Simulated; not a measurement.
# Ge2ThRu2, a composed functional: a self-consistent calculation at fixed positions

Program: an electronic-structure code (development build), plane waves with its own PAW datasets. The cell is a known structure type with other elements put in, then strained and with its atoms displaced. It was generated, and needn't be a real material.

## Input

Lengths are in Å, energies in eV and positions fractional. Keys for the starting density, mixing and convergence are left out.

```yaml
crystal:
  lattice:
    - [0.054791, 4.163504, 0.119224]
    - [4.46091, 0.054791, -0.033401]
    - [2.297498, 1.967629, -5.010302]
  atoms:
    - { symbol: Ge, position: [0.355952, 0.462942, 0.243301] }
    - { symbol: Ge, position: [0.584051, 0.593117, 0.748463] }
    - { symbol: Th, position: [0.958173, 0.011912, 0.010256] }
    - { symbol: Ru, position: [0.788239, 0.246758, 0.496937] }
    - { symbol: Ru, position: [0.175073, 0.70595, 0.512718] }
kpoints:
  mp_grid: { grid: [5, 5, 4], shift: [0.0, 0.0, 0.5] }
magnetization:
  spin_polarized: false
scf:
  occupations: { method: methfessel_paxton, width: 0.1272 }
  lower_state_search: "off"
hamiltonian:
  pseudopotentials: { kind: paw }
  xc: { exchange: r2scan, correlation: pbe }
basis:
  ecutwfc: 500
```

## Result

- Free energy: -33629.0818 eV per cell, -6725.8164 eV per atom (its zero depends on the PAW datasets)
- Energy extrapolated to zero smearing: -33629.0813 eV per cell
- Valence electrons: 72
- k-points at the start of the run: 50
- Spin: not polarised

Electrons near each atom are the smooth valence density's integral over a sphere (radii in Å: Ge 1.40, Th 1.40, Ru 1.40). The spheres may overlap, only waves up to 11 Å⁻¹ are summed, and the values aren't ionic charges.

| Atom | Electrons |
|---|---|
| Ge 1 | 13.66 |
| Ge 2 | 13.47 |
| Th 3 | 8.48 |
| Ru 4 | 15.34 |
| Ru 5 | 15.51 |

Long-wave Fourier components of the smooth valence density, as the integral over the cell of the density times exp(-iG·r), in electrons:

| h k l | d, Å | Re | Im |
|---|---|---|---|
| 0 0 1 | 5.047 | -18.5 | 0.31 |
| 0 1 1 | 4.104 | -1.10 | 0.74 |
| 0 1 0 | 4.054 | -17.2 | 2.67 |
| 1 0 0 | 3.924 | -2.45 | -0.64 |
| 1 0 1 | 3.769 | -15.7 | -2.57 |
| 1 1 1 | 3.081 | 4.26 | -3.03 |
| 1 -1 0 | 3.002 | 1.82 | 8.51 |
| 0 1 2 | 2.707 | 18.8 | -2.68 |
| 1 0 -1 | 2.691 | 7.50 | 1.87 |
| 1 1 0 | 2.667 | 25.2 | 4.58 |
| 0 1 -1 | 2.665 | 12.6 | -0.85 |
| 1 -1 -1 | 2.641 | 14.1 | -0.70 |
| 1 1 2 | 2.595 | 10.6 | 2.84 |
| 1 0 2 | 2.546 | 19.0 | 3.59 |

This state isn't known to be the ground state.
